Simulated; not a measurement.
# TmBi2BrAs4, a composed functional: a self-consistent calculation at fixed positions

Program: an electronic-structure code (development build), plane waves with its own PAW datasets. The cell is a known structure type with other elements put in, at an estimated volume. It was generated, and needn't be a real material.

## Input

Lengths are in Å, energies in eV and positions fractional. Keys for the starting density, mixing and convergence are left out.

```yaml
crystal:
  lattice:
    - [4.311751, 0.0, 0.0]
    - [0.0, 4.311751, 0.0]
    - [0.0, 0.0, 10.225943]
  atoms:
    - { symbol: Tm, position: [0.0, 0.0, 0.0] }
    - { symbol: Bi, position: [0.5, 0.5, 0.7282] }
    - { symbol: Bi, position: [0.5, 0.5, 0.2718] }
    - { symbol: Br, position: [0.0, 0.0, 0.5] }
    - { symbol: As, position: [0.5, 0.0, 0.853] }
    - { symbol: As, position: [0.0, 0.5, 0.853] }
    - { symbol: As, position: [0.5, 0.0, 0.147] }
    - { symbol: As, position: [0.0, 0.5, 0.147] }
kpoints:
  mp_grid: { grid: [4, 4, 2], shift: [0.5, 0.5, 0.5] }
magnetization:
  spin_polarized: false
scf:
  occupations: { method: fermi_dirac }
  lower_state_search: "off"
hamiltonian:
  pseudopotentials: { kind: paw }
  xc: { exchange: b88, correlation: lyp }
basis:
  ecutwfc: 420
```

## Result

- Free energy: -60040.8300 eV per cell, -7505.1038 eV per atom (its zero depends on the PAW datasets)
- Energy extrapolated to zero smearing: -60040.6856 eV per cell
- Valence electrons: 120
- k-points at the start of the run: 3
- Spin: not polarised

Electrons near each atom are the smooth valence density's integral over a sphere (radii in Å: Tm 1.40, Bi 1.40, Br 1.40, As 1.40). The spheres may overlap, only waves up to 11 Å⁻¹ are summed, and the values aren't ionic charges.

| Atom | Electrons |
|---|---|
| Tm 1 | 21.57 |
| Bi 2 | 13.13 |
| Bi 3 | 13.13 |
| Br 4 | 6.01 |
| As 5 | 14.51 |
| As 6 | 14.51 |
| As 7 | 14.51 |
| As 8 | 14.51 |

Long-wave Fourier components of the smooth valence density, as its integral over the cell times exp(-iG·r), in electrons:

| h k l | d, Å | Re | Im |
|---|---|---|---|
| 0 0 1 | 10.226 | 46.3 | 0.00 |
| 0 0 2 | 5.113 | -11.2 | 0.00 |
| 0 1 0 | 4.312 | 2.36 | 0.00 |
| 1 0 0 | 4.312 | 2.36 | 0.00 |
| 0 1 1 | 3.973 | 16.6 | 0.00 |
| 0 1 -1 | 3.973 | 16.6 | 0.00 |
| 1 0 1 | 3.973 | 16.6 | 0.00 |
| 1 0 -1 | 3.973 | 16.6 | 0.00 |
| 0 0 3 | 3.409 | -20.3 | 0.00 |
| 0 1 2 | 3.296 | 36.8 | 0.00 |
| 0 1 -2 | 3.296 | 36.8 | 0.00 |
| 1 0 2 | 3.296 | 36.8 | 0.00 |
| 1 0 -2 | 3.296 | 36.8 | 0.00 |
| 1 1 0 | 3.049 | -5.99 | 0.00 |

This state isn't known to be the ground state.
